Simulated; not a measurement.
# Cr3O8Ca2, a composed functional: a self-consistent calculation at fixed positions

Program: an electronic-structure code (development build), plane waves with its own PAW datasets. The cell is a known structure type with other elements put in, at an estimated volume. It was generated, and needn't be a real material.

## Input

Lengths are in Å, energies in eV and positions fractional. Keys for the starting density, mixing and convergence are left out.

```yaml
crystal:
  lattice:
    - [0.0, 5.80158883, 0.0]
    - [5.46049402, -2.90079442, 0.0]
    - [1.65427059, 0.0, -4.61258503]
  atoms:
    - { symbol: Cr, position: [0.25914, 0.0, 0.0] }
    - { symbol: Cr, position: [0.74086, 0.0, 0.0] }
    - { symbol: O, position: [0.60385, 0.2077, 0.03742] }
    - { symbol: O, position: [0.39615, 0.7923, 0.96258] }
    - { symbol: Ca, position: [0.72442, 0.44884, 0.33407] }
    - { symbol: Ca, position: [0.27558, 0.55116, 0.66593] }
    - { symbol: Cr, position: [0.0, 0.0, 0.5] }
    - { symbol: O, position: [0.32217, 0.20118, 0.60829] }
    - { symbol: O, position: [0.12099, 0.79882, 0.39171] }
    - { symbol: O, position: [0.67783, 0.79882, 0.39171] }
    - { symbol: O, position: [0.87901, 0.20118, 0.60829] }
    - { symbol: O, position: [0.09726, 0.19452, 0.09798] }
    - { symbol: O, position: [0.90274, 0.80548, 0.90202] }
kpoints:
  mp_grid: { grid: [4, 4, 4], shift: [0.0, 0.5, 0.0] }
magnetization:
  spin_polarized: false
scf:
  occupations: { method: fermi_dirac }
  lower_state_search: "off"
hamiltonian:
  pseudopotentials: { kind: paw }
  xc: { exchange: r2scan, correlation: pbe }
basis:
  ecutwfc: 500
```

## Result

- Free energy: -18348.6190 eV per cell, -1411.4322 eV per atom (its zero depends on the PAW datasets)
- Energy extrapolated to zero smearing: -18348.3659 eV per cell
- Valence electrons: 110
- k-points at the start of the run: 22
- Spin: not polarised

Electrons near each atom are the smooth valence density's integral over a sphere (radii in Å: Cr 1.40, O 0.95, Ca 1.40). The spheres may overlap, only waves up to 11 Å⁻¹ are summed, and the values aren't ionic charges.

| Atom | Electrons |
|---|---|
| Cr 1 | 14.89 |
| Cr 2 | 14.89 |
| O 3 | 5.78 |
| O 4 | 5.78 |
| Ca 5 | 8.65 |
| Ca 6 | 8.65 |
| Cr 7 | 15.01 |
| O 8 | 5.81 |
| O 9 | 5.81 |
| O 10 | 5.81 |
| O 11 | 5.81 |
| O 12 | 5.80 |
| O 13 | 5.80 |

Long-wave Fourier components of the smooth valence density, as its integral over the cell times exp(-iG·r), in electrons:

| h k l | d, Å | Re | Im |
|---|---|---|---|
| 0 1 0 | 5.140 | 33.9 | 0.00 |
| 1 0 0 | 5.053 | 11.3 | 0.00 |
| 1 -1 0 | 5.053 | 11.3 | 0.00 |
| 0 0 1 | 4.613 | 6.30 | 0.00 |
| 0 1 1 | 4.212 | 19.1 | 0.00 |
| 1 0 1 | 3.728 | -3.09 | 0.00 |
| 1 -1 -1 | 3.728 | -3.09 | 0.00 |
| 1 0 -1 | 3.156 | -22.2 | 0.00 |
| 1 -1 1 | 3.156 | -22.2 | 0.00 |
| 0 1 -1 | 2.970 | 14.2 | 0.00 |
| 1 1 0 | 2.950 | 13.2 | 0.00 |
| 1 -2 0 | 2.950 | 13.2 | 0.00 |
| 2 -1 0 | 2.901 | 3.25 | 0.00 |
| 1 1 1 | 2.897 | -19.9 | 0.00 |

This state isn't known to be the ground state.
